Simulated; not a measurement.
# K2Al2F8, a composed functional: a self-consistent calculation at fixed positions

Program: an electronic-structure code (development build), plane waves with its own PAW datasets. The cell is strained, with displaced atoms. It was generated, and needn't be a real material.

## Input

Lengths are in Å, energies in eV and positions fractional. Keys for the starting density, mixing and convergence are left out.

```yaml
crystal:
  lattice:
    - [5.171058, 0.003032, -0.000602]
    - [0.003032, 5.168513, 0.00085]
    - [-0.000735, 0.001037, 6.317304]
  atoms:
    - { symbol: K, position: [0.998621, 0.506133, 0.49097] }
    - { symbol: K, position: [0.504546, 0.033595, 0.502838] }
    - { symbol: Al, position: [0.003385, 0.008302, 0.001096] }
    - { symbol: Al, position: [0.492512, 0.514204, 0.023103] }
    - { symbol: F, position: [0.995823, 0.967844, 0.281359] }
    - { symbol: F, position: [0.489958, 0.516716, 0.71704] }
    - { symbol: F, position: [0.007844, 0.994599, 0.704354] }
    - { symbol: F, position: [0.507161, 0.497676, 0.295168] }
    - { symbol: F, position: [0.291366, 0.80678, 0.000497] }
    - { symbol: F, position: [0.207252, 0.28826, 0.005714] }
    - { symbol: F, position: [0.701234, 0.216061, 0.992661] }
    - { symbol: F, position: [0.788141, 0.695991, 0.000592] }
kpoints:
  mp_grid: { grid: [4, 4, 3], shift: [0.5, 0.5, 0.0] }
magnetization:
  spin_polarized: false
scf:
  occupations: { method: fermi_dirac }
  lower_state_search: "off"
hamiltonian:
  pseudopotentials: { kind: paw }
  xc: { exchange: r2scan, correlation: pbesol }
basis:
  ecutwfc: 500
```

## Result

- Free energy: -10687.0303 eV per cell, -890.5859 eV per atom (its zero depends on the PAW datasets)
- Energy extrapolated to zero smearing: -10687.0303 eV per cell
- Valence electrons: 80
- k-points at the start of the run: 24
- Spin: not polarised

Electrons near each atom are the smooth valence density's integral over a sphere (radii in Å: K 1.40, Al 1.40, F 0.96). The spheres may overlap, only waves up to 11 Å⁻¹ are summed, and the values aren't ionic charges.

| Atom | Electrons |
|---|---|
| K 1 | 7.80 |
| K 2 | 7.80 |
| Al 3 | 4.02 |
| Al 4 | 4.18 |
| F 5 | 6.81 |
| F 6 | 6.77 |
| F 7 | 6.78 |
| F 8 | 6.82 |
| F 9 | 6.86 |
| F 10 | 6.85 |
| F 11 | 6.83 |
| F 12 | 6.84 |

Long-wave Fourier components of the smooth valence density, as the integral over the cell of the density times exp(-iG·r), in electrons:

| h k l | d, Å | Re | Im |
|---|---|---|---|
| 0 0 1 | 6.317 | 8.82 | -0.47 |
| 1 0 0 | 5.171 | -0.36 | -0.11 |
| 0 1 0 | 5.168 | -0.32 | 0.57 |
| 1 0 -1 | 4.002 | -0.93 | 0.55 |
| 1 0 1 | 4.001 | 0.34 | -1.02 |
| 0 1 1 | 4.001 | 0.58 | 0.83 |
| 0 1 -1 | 4.000 | -0.32 | -0.28 |
| 1 1 0 | 3.658 | 12.1 | 1.05 |
| 1 -1 0 | 3.653 | 12.2 | -3.67 |
| 1 1 1 | 3.166 | 5.28 | -2.11 |
| 1 1 -1 | 3.165 | 2.75 | -3.54 |
| 1 -1 -1 | 3.163 | 5.94 | 0.37 |
| 1 -1 1 | 3.162 | 2.56 | -0.25 |
| 0 0 2 | 3.159 | 13.8 | 0.12 |

This state isn't known to be the ground state.
